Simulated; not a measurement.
# F10As, r2SCAN: a self-consistent calculation at fixed positions

Program: an electronic-structure code (development build), plane waves with its own PAW datasets. The cell is a crystal's, with a point defect. It was generated, and needn't be a real material.

## Input

Lengths are in Å, energies in eV and positions fractional. Keys for the starting density, mixing and convergence are left out.

```yaml
crystal:
  lattice:
    - [2.80926, 4.954548, -0.246328]
    - [-2.967122, 5.04569, -0.175351]
    - [-0.078886, -0.270582, 6.390137]
  atoms:
    - { symbol: F, position: [0.337936, 0.332859, 0.983712] }
    - { symbol: F, position: [0.660998, 0.670755, 0.487609] }
    - { symbol: F, position: [0.325037, 0.34185, 0.509223] }
    - { symbol: F, position: [0.662243, 0.67549, 0.015743] }
    - { symbol: F, position: [0.158457, 0.181814, 0.256449] }
    - { symbol: F, position: [0.831501, 0.334647, 0.750791] }
    - { symbol: F, position: [0.659117, 0.17705, 0.242426] }
    - { symbol: F, position: [0.830274, 0.832304, 0.745943] }
    - { symbol: F, position: [0.169065, 0.664463, 0.247532] }
    - { symbol: F, position: [0.34398, 0.824946, 0.750737] }
    - { symbol: As, position: [0.656142, 0.675687, 0.755304] }
kpoints:
  mp_grid: { grid: [4, 4, 3], shift: [0.5, 0.5, 0.0] }
magnetization:
  spin_polarized: false
scf:
  occupations: { method: fermi_dirac }
  lower_state_search: "off"
hamiltonian:
  pseudopotentials: { kind: paw }
  xc: r2scan
total_charge: 1
basis:
  ecutwfc: 500
```

## Result

- Free energy: -12934.4971 eV per cell, -1175.8634 eV per atom (its zero depends on the PAW datasets)
- Energy extrapolated to zero smearing: -12934.0597 eV per cell
- Valence electrons: 84
- k-points at the start of the run: 24
- Spin: not polarised

Electrons near each atom are the smooth valence density's integral over a sphere (radii in Å: F 0.96, As 1.40). The spheres may overlap, only waves up to 11 Å⁻¹ are summed, and the values aren't ionic charges.

| Atom | Electrons |
|---|---|
| F 1 | 6.23 |
| F 2 | 6.68 |
| F 3 | 6.22 |
| F 4 | 6.75 |
| F 5 | 6.20 |
| F 6 | 6.68 |
| F 7 | 6.20 |
| F 8 | 6.74 |
| F 9 | 6.20 |
| F 10 | 6.92 |
| As 11 | 18.30 |

Long-wave Fourier components of the smooth valence density, as its integral over the cell times exp(-iG·r), in electrons:

| h k l | d, Å | Re | Im |
|---|---|---|---|
| 0 0 1 | 6.371 | 0.45 | 13.0 |
| 0 1 0 | 5.069 | -13.0 | 11.4 |
| 1 1 0 | 4.985 | -12.5 | -10.8 |
| 1 0 0 | 4.925 | -13.8 | 10.4 |
| 1 1 -1 | 4.099 | -18.5 | 5.60 |
| 1 0 -1 | 4.025 | 17.4 | 7.31 |
| 0 1 -1 | 4.006 | 19.4 | 4.53 |
| 0 1 1 | 3.929 | -18.9 | -4.15 |
| 1 0 1 | 3.780 | -18.7 | -5.52 |
| 1 1 1 | 3.773 | 18.3 | -5.04 |
| 0 0 2 | 3.186 | -21.1 | 0.49 |
| 1 2 0 | 2.922 | 20.0 | -1.09 |
| 1 -1 0 | 2.886 | 19.6 | 3.20 |
| 2 1 0 | 2.840 | 19.5 | 0.92 |

This state isn't known to be the ground state.
